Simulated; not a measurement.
# Ga7P8, PBE: a self-consistent calculation at fixed positions

Program: an electronic-structure code (development build), plane waves with its own PAW datasets. The cell is a crystal's, with a point defect. It was generated, and needn't be a real material.

## Input

Lengths are in Å, energies in eV and positions fractional. Keys for the starting density, mixing and convergence are left out.

```yaml
crystal:
  lattice:
    - [0.0, 5.45629691, 5.45629691]
    - [5.45629691, 0.0, 5.45629691]
    - [5.45629691, 5.45629691, 0.0]
  atoms:
    - { symbol: Ga, position: [0.0, 0.0, 0.5] }
    - { symbol: Ga, position: [0.0, 0.5, 0.0] }
    - { symbol: Ga, position: [0.0, 0.5, 0.5] }
    - { symbol: Ga, position: [0.5, 0.0, 0.0] }
    - { symbol: Ga, position: [0.5, 0.0, 0.5] }
    - { symbol: Ga, position: [0.5, 0.5, 0.0] }
    - { symbol: Ga, position: [0.5, 0.5, 0.5] }
    - { symbol: P, position: [0.125, 0.125, 0.125], spin: 0.25 }
    - { symbol: P, position: [0.125, 0.125, 0.625], spin: 0.25 }
    - { symbol: P, position: [0.125, 0.625, 0.125], spin: 0.25 }
    - { symbol: P, position: [0.125, 0.625, 0.625] }
    - { symbol: P, position: [0.625, 0.125, 0.125], spin: 0.25 }
    - { symbol: P, position: [0.625, 0.125, 0.625] }
    - { symbol: P, position: [0.625, 0.625, 0.125] }
    - { symbol: P, position: [0.625, 0.625, 0.625] }
kpoints:
  mp_grid: { grid: [3, 3, 3], shift: [0.0, 0.0, 0.0] }
magnetization:
  spin_polarized: true
scf:
  occupations: { method: fermi_dirac, width: 0.0352 }
hamiltonian:
  pseudopotentials: { kind: paw }
  xc: pbe
basis:
  ecutwfc: 420
total_charge: -2
```

## Result

- Free energy: -32516.2023 eV per cell, -2167.7468 eV per atom (its zero depends on the PAW datasets)
- Energy extrapolated to zero smearing: -32516.1910 eV per cell
- Valence electrons: 133
- k-points at the start of the run: 4
- Spin: collinear
- Total spin moment of the cell: about 0.7 μB

Electrons near each atom are the smooth valence density's integral over a sphere (radii in Å: Ga 1.40, P 1.39). The spheres may overlap, only waves up to 11 Å⁻¹ are summed, and the values aren't ionic charges. The spin moments are the program's own, from other spheres that don't overlap.

| Atom | Electrons | Spin moment, μB |
|---|---|---|
| Ga 1 | 12.41 | 0.00 |
| Ga 2 | 12.41 | 0.00 |
| Ga 3 | 12.41 | 0.00 |
| Ga 4 | 12.41 | 0.00 |
| Ga 5 | 12.41 | 0.00 |
| Ga 6 | 12.41 | 0.00 |
| Ga 7 | 12.38 | 0.00 |
| P 8 | 4.58 | 0.10 |
| P 9 | 4.58 | 0.10 |
| P 10 | 4.58 | 0.10 |
| P 11 | 4.73 | 0.00 |
| P 12 | 4.58 | 0.10 |
| P 13 | 4.73 | 0.00 |
| P 14 | 4.73 | 0.00 |
| P 15 | 4.73 | 0.00 |

Long-wave Fourier components of the smooth valence density, as its integral over the cell times exp(-iG·r), in electrons:

| h k l | d, Å | Re | Im |
|---|---|---|---|
| 0 0 1 | 6.300 | -11.5 | -0.17 |
| 0 1 0 | 6.300 | -11.5 | -0.17 |
| 1 0 0 | 6.300 | -11.5 | -0.17 |
| 1 1 1 | 6.300 | -11.5 | 0.17 |
| 0 1 1 | 5.456 | -11.3 | 0.00 |
| 1 0 1 | 5.456 | -11.3 | 0.00 |
| 1 1 0 | 5.456 | -11.3 | 0.00 |
| 0 1 -1 | 3.858 | -10.0 | 0.00 |
| 1 0 -1 | 3.858 | -10.0 | 0.00 |
| 1 1 2 | 3.858 | -10.0 | 0.00 |
| 1 2 1 | 3.858 | -10.0 | 0.00 |
| 1 -1 0 | 3.858 | -10.0 | 0.00 |
| 2 1 1 | 3.858 | -10.0 | 0.00 |
| 0 1 2 | 3.290 | -9.45 | 0.09 |

This state isn't known to be the ground state.
